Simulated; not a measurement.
# Pt2F6, PBE: a self-consistent calculation at fixed positions

Program: an electronic-structure code (development build), plane waves with its own PAW datasets. The cell is a known structure type with other elements put in, then strained and with its atoms displaced. It was generated, and needn't be a real material.

## Input

Lengths are in Å, energies in eV and positions fractional. Keys for the starting density, mixing and convergence are left out.

```yaml
crystal:
  lattice:
    - [4.96315, -0.023943, 0.100814]
    - [-2.502311, 4.412554, 0.015954]
    - [-2.395239, 1.549709, 4.541679]
  atoms:
    - { symbol: Pt, position: [0.540042, 0.548576, 0.499824] }
    - { symbol: F, position: [0.212792, 0.100822, 0.763979] }
    - { symbol: F, position: [0.866183, 0.349816, 0.789023] }
    - { symbol: F, position: [0.600397, 0.73314, 0.738567] }
    - { symbol: F, position: [0.767546, 0.888609, 0.246773] }
    - { symbol: F, position: [0.15534, 0.628921, 0.25885] }
    - { symbol: F, position: [0.358756, 0.240676, 0.228201] }
    - { symbol: Pt, position: [0.003789, 0.003962, 0.013775] }
kpoints:
  mp_grid: { grid: [4, 4, 4], shift: [0.5, 0.0, 0.0] }
magnetization:
  spin_polarized: false
scf:
  occupations: { method: fermi_dirac }
  lower_state_search: "off"
hamiltonian:
  pseudopotentials: { kind: paw }
  xc: pbe
basis:
  ecutwfc: 420
```

## Result

- Free energy: -29883.7924 eV per cell, -3735.4740 eV per atom (its zero depends on the PAW datasets)
- Energy extrapolated to zero smearing: -29883.7310 eV per cell
- Valence electrons: 78
- k-points at the start of the run: 32
- Spin: not polarised

Electrons near each atom are the smooth valence density's integral over a sphere (radii in Å: Pt 1.40, F 0.96). The spheres may overlap, only waves up to 11 Å⁻¹ are summed, and the values aren't ionic charges.

| Atom | Electrons |
|---|---|
| Pt 1 | 17.90 |
| F 2 | 6.84 |
| F 3 | 6.83 |
| F 4 | 6.85 |
| F 5 | 7.01 |
| F 6 | 6.79 |
| F 7 | 6.80 |
| Pt 8 | 18.41 |

Long-wave Fourier components of the smooth valence density, as its integral over the cell times exp(-iG·r), in electrons:

| h k l | d, Å | Re | Im |
|---|---|---|---|
| 0 0 1 | 4.566 | 2.18 | -1.35 |
| 1 0 0 | 4.164 | 1.19 | 1.43 |
| 0 1 0 | 4.151 | 2.07 | 3.40 |
| 1 -1 -1 | 4.113 | -0.31 | -0.58 |
| 0 1 1 | 3.754 | 29.0 | -8.03 |
| 1 -1 0 | 3.700 | 30.3 | 2.86 |
| 1 0 -1 | 3.562 | 30.3 | -2.38 |
| 1 0 1 | 2.748 | 15.1 | -3.30 |
| 0 1 -1 | 2.663 | 14.7 | -4.71 |
| 1 -1 -2 | 2.662 | 14.0 | 4.07 |
| 1 -2 -1 | 2.536 | 3.90 | 5.45 |
| 1 1 0 | 2.513 | 7.61 | -6.95 |
| 2 -1 -1 | 2.480 | 0.26 | -1.85 |
| 0 1 2 | 2.358 | 0.12 | -0.69 |

This state isn't known to be the ground state.
